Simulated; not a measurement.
# Ti2In2Yb2, a composed functional: a self-consistent calculation at fixed positions

Program: an electronic-structure code (development build), plane waves with its own PAW datasets. The cell is a known structure type with other elements put in, at an estimated volume. It was generated, and needn't be a real material.

## Input

Lengths are in Å, energies in eV and positions fractional. Keys for the starting density, mixing and convergence are left out.

```yaml
crystal:
  lattice:
    - [4.083389, 0.0, 0.0]
    - [0.0, 4.083389, 0.0]
    - [0.0, 0.0, 7.699121]
  atoms:
    - { symbol: Ti, position: [0.75, 0.25, 0.0] }
    - { symbol: Ti, position: [0.25, 0.75, 0.0] }
    - { symbol: In, position: [0.25, 0.25, 0.259] }
    - { symbol: In, position: [0.75, 0.75, 0.741] }
    - { symbol: Yb, position: [0.25, 0.25, 0.656] }
    - { symbol: Yb, position: [0.75, 0.75, 0.344] }
kpoints:
  mp_grid: { grid: [5, 5, 3], shift: [0.0, 0.0, 0.5] }
magnetization:
  spin_polarized: false
scf:
  occupations: { method: fermi_dirac }
  lower_state_search: standard
hamiltonian:
  pseudopotentials: { kind: paw }
  xc: { exchange: r2scan, correlation: pbe }
basis:
  ecutwfc: 500
```

## Result

- Free energy: -43838.8753 eV per cell, -7306.4792 eV per atom (its zero depends on the PAW datasets)
- Energy extrapolated to zero smearing: -43838.6786 eV per cell
- Valence electrons: 98
- k-points at the start of the run: 12
- Spin: not polarised

Electrons near each atom are the smooth valence density's integral over a sphere (radii in Å: Ti 1.40, In 1.40, Yb 1.40). The spheres may overlap, only waves up to 11 Å⁻¹ are summed, and the values aren't ionic charges.

| Atom | Electrons |
|---|---|
| Ti 1 | 10.81 |
| Ti 2 | 10.81 |
| In 3 | 11.87 |
| In 4 | 11.87 |
| Yb 5 | 22.09 |
| Yb 6 | 22.09 |

Long-wave Fourier components of the smooth valence density, as its integral over the cell times exp(-iG·r), in electrons:

| h k l | d, Å | Re | Im |
|---|---|---|---|
| 0 0 1 | 7.699 | -4.22 | 0.00 |
| 0 0 2 | 3.850 | -15.3 | 0.00 |
| 0 1 1 | 3.607 | 12.5 | 0.00 |
| 0 1 -1 | 3.607 | -12.5 | 0.00 |
| 1 0 1 | 3.607 | 12.5 | 0.00 |
| 1 0 -1 | 3.607 | -12.5 | 0.00 |
| 1 1 0 | 2.887 | -32.8 | 0.00 |
| 1 -1 0 | 2.887 | 32.8 | 0.00 |
| 0 1 2 | 2.801 | -27.3 | 0.00 |
| 0 1 -2 | 2.801 | 27.3 | 0.00 |
| 1 0 2 | 2.801 | -27.3 | 0.00 |
| 1 0 -2 | 2.801 | 27.3 | 0.00 |
| 1 1 1 | 2.704 | 31.1 | 0.00 |
| 1 1 -1 | 2.704 | 31.1 | 0.00 |

This state isn't known to be the ground state.
